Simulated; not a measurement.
# SPF3, revPBE: a self-consistent calculation at fixed positions

Program: an electronic-structure code (development build), plane waves with its own PAW datasets. The system is an isolated atom, molecule or cluster in a periodic box.

## Input

Lengths are in Å, energies in eV and positions fractional. Keys for the starting density, mixing and convergence are left out.

```yaml
crystal:
  lattice:
    - [9.34471, 0.0, 0.0]
    - [0.0, 10.549904, 0.0]
    - [0.0, 0.0, 9.414822]
  atoms:
    - { symbol: S, position: [0.398707093, 0.596028661, 0.492477058] }
    - { symbol: P, position: [0.47555921, 0.409799917, 0.499709841] }
    - { symbol: F, position: [0.484548923, 0.659524696, 0.618475861] }
    - { symbol: F, position: [0.384386663, 0.340475304, 0.381524139] }
    - { symbol: F, position: [0.615613337, 0.433310664, 0.392499347] }
kpoints:
  mp_grid: { grid: [1, 1, 1], shift: [0.0, 0.0, 0.0] }
magnetization:
  spin_polarized: false
scf:
  occupations: { method: fermi_dirac }
  lower_state_search: "off"
hamiltonian:
  pseudopotentials: { kind: paw }
  xc: revpbe
basis:
  ecutwfc: 420
```

## Result

- Free energy: -4091.3238 eV per cell, -818.2648 eV per atom (its zero depends on the PAW datasets)
- Energy extrapolated to zero smearing: -4091.3238 eV per cell
- Valence electrons: 32
- k-points at the start of the run: 1
- Spin: not polarised

Electrons near each atom are the smooth valence density's integral over a sphere (radii in Å: S 1.32, P 1.39, F 0.96). The spheres may overlap, only waves up to 11 Å⁻¹ are summed, and the values aren't ionic charges.

| Atom | Electrons |
|---|---|
| S 1 | 6.10 |
| P 2 | 6.45 |
| F 3 | 6.78 |
| F 4 | 6.79 |
| F 5 | 6.74 |

Long-wave Fourier components of the smooth valence density, as its integral over the cell times exp(-iG·r), in electrons:

| h k l | d, Å | Re | Im |
|---|---|---|---|
| 0 1 0 | 10.550 | -22.0 | -2.06 |
| 0 0 1 | 9.415 | -25.1 | -4.58 |
| 1 0 0 | 9.345 | -25.7 | -4.47 |
| 0 1 1 | 7.024 | 8.38 | 5.43 |
| 0 1 -1 | 7.024 | 26.8 | -2.66 |
| 1 1 0 | 6.995 | 17.5 | 2.05 |
| 1 -1 0 | 6.995 | 17.5 | 1.15 |
| 1 0 1 | 6.632 | 20.3 | 5.97 |
| 1 0 -1 | 6.632 | 20.0 | 1.56 |
| 1 1 1 | 5.615 | -7.83 | -2.60 |
| 1 1 -1 | 5.615 | -20.7 | -1.18 |
| 1 -1 1 | 5.615 | -22.2 | -5.25 |
| 1 -1 -1 | 5.615 | -4.90 | 2.77 |
| 0 2 0 | 5.275 | 1.91 | 3.70 |

This state isn't known to be the ground state.
